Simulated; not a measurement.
# Rb2O6N2, a composed functional: a self-consistent calculation at fixed positions

Program: an electronic-structure code (development build), plane waves with its own PAW datasets. The cell is strained, with displaced atoms. It was generated, and needn't be a real material.

## Input

Lengths are in Å, energies in eV and positions fractional. Keys for the starting density, mixing and convergence are left out.

```yaml
crystal:
  lattice:
    - [5.584168, 0.020971, 0.002568]
    - [0.019172, 5.270846, 0.004263]
    - [0.002174, 0.003948, 4.745301]
  atoms:
    - { symbol: Rb, position: [0.995984, 0.499578, 0.599315] }
    - { symbol: Rb, position: [0.503738, 0.000511, 0.399014] }
    - { symbol: O, position: [0.000132, 0.996254, 0.262153] }
    - { symbol: O, position: [0.497072, 0.506569, 0.738236] }
    - { symbol: O, position: [0.189893, 0.995057, 0.870368] }
    - { symbol: O, position: [0.808145, 0.00365, 0.875815] }
    - { symbol: O, position: [0.688021, 0.496291, 0.125123] }
    - { symbol: O, position: [0.318425, 0.496536, 0.132078] }
    - { symbol: "N", position: [0.998758, 0.011559, 0.99459] }
    - { symbol: "N", position: [0.498052, 0.499298, 0.994872] }
kpoints:
  mp_grid: { grid: [3, 4, 4], shift: [0.0, 0.0, 0.0] }
magnetization:
  spin_polarized: false
scf:
  occupations: { method: fermi_dirac }
  lower_state_search: "off"
hamiltonian:
  pseudopotentials: { kind: paw }
  xc:
    exchange: { pbe: { weight: 1.0, kappa: 1.227, mu: 0.2667 } }
    correlation: { pbe: { weight: 1.0, beta: 0.0594 } }
basis:
  ecutwfc: 420
```

## Result

- Free energy: -10814.6622 eV per cell, -1081.4662 eV per atom (its zero depends on the PAW datasets)
- Energy extrapolated to zero smearing: -10814.6622 eV per cell
- Valence electrons: 64
- k-points at the start of the run: 26
- Spin: not polarised

Electrons near each atom are the smooth valence density's integral over a sphere (radii in Å: Rb 1.40, O 0.95, N 1.02). The spheres may overlap, only waves up to 11 Å⁻¹ are summed, and the values aren't ionic charges.

| Atom | Electrons |
|---|---|
| Rb 1 | 7.49 |
| Rb 2 | 7.50 |
| O 3 | 5.98 |
| O 4 | 6.10 |
| O 5 | 6.08 |
| O 6 | 6.12 |
| O 7 | 6.08 |
| O 8 | 6.15 |
| N 9 | 7.00 |
| N 10 | 7.22 |

Long-wave Fourier components of the smooth valence density, as the integral over the cell of the density times exp(-iG·r), in electrons:

| h k l | d, Å | Re | Im |
|---|---|---|---|
| 1 0 0 | 5.584 | -0.38 | 0.33 |
| 0 1 0 | 5.271 | -0.02 | -0.20 |
| 0 0 1 | 4.745 | 11.5 | 0.07 |
| 1 1 0 | 3.847 | 14.1 | -0.14 |
| 1 -1 0 | 3.819 | 13.5 | 0.29 |
| 1 0 1 | 3.618 | -0.13 | 1.76 |
| 1 0 -1 | 3.614 | -0.35 | -1.51 |
| 0 1 1 | 3.530 | -0.21 | -2.05 |
| 0 1 -1 | 3.524 | 0.32 | 1.29 |
| 1 1 1 | 2.991 | 17.1 | -0.01 |
| 1 1 -1 | 2.986 | 16.0 | -0.26 |
| 1 -1 -1 | 2.976 | 16.3 | 0.31 |
| 1 -1 1 | 2.974 | 16.0 | -0.08 |
| 2 0 0 | 2.792 | 9.12 | 0.42 |

This state isn't known to be the ground state.
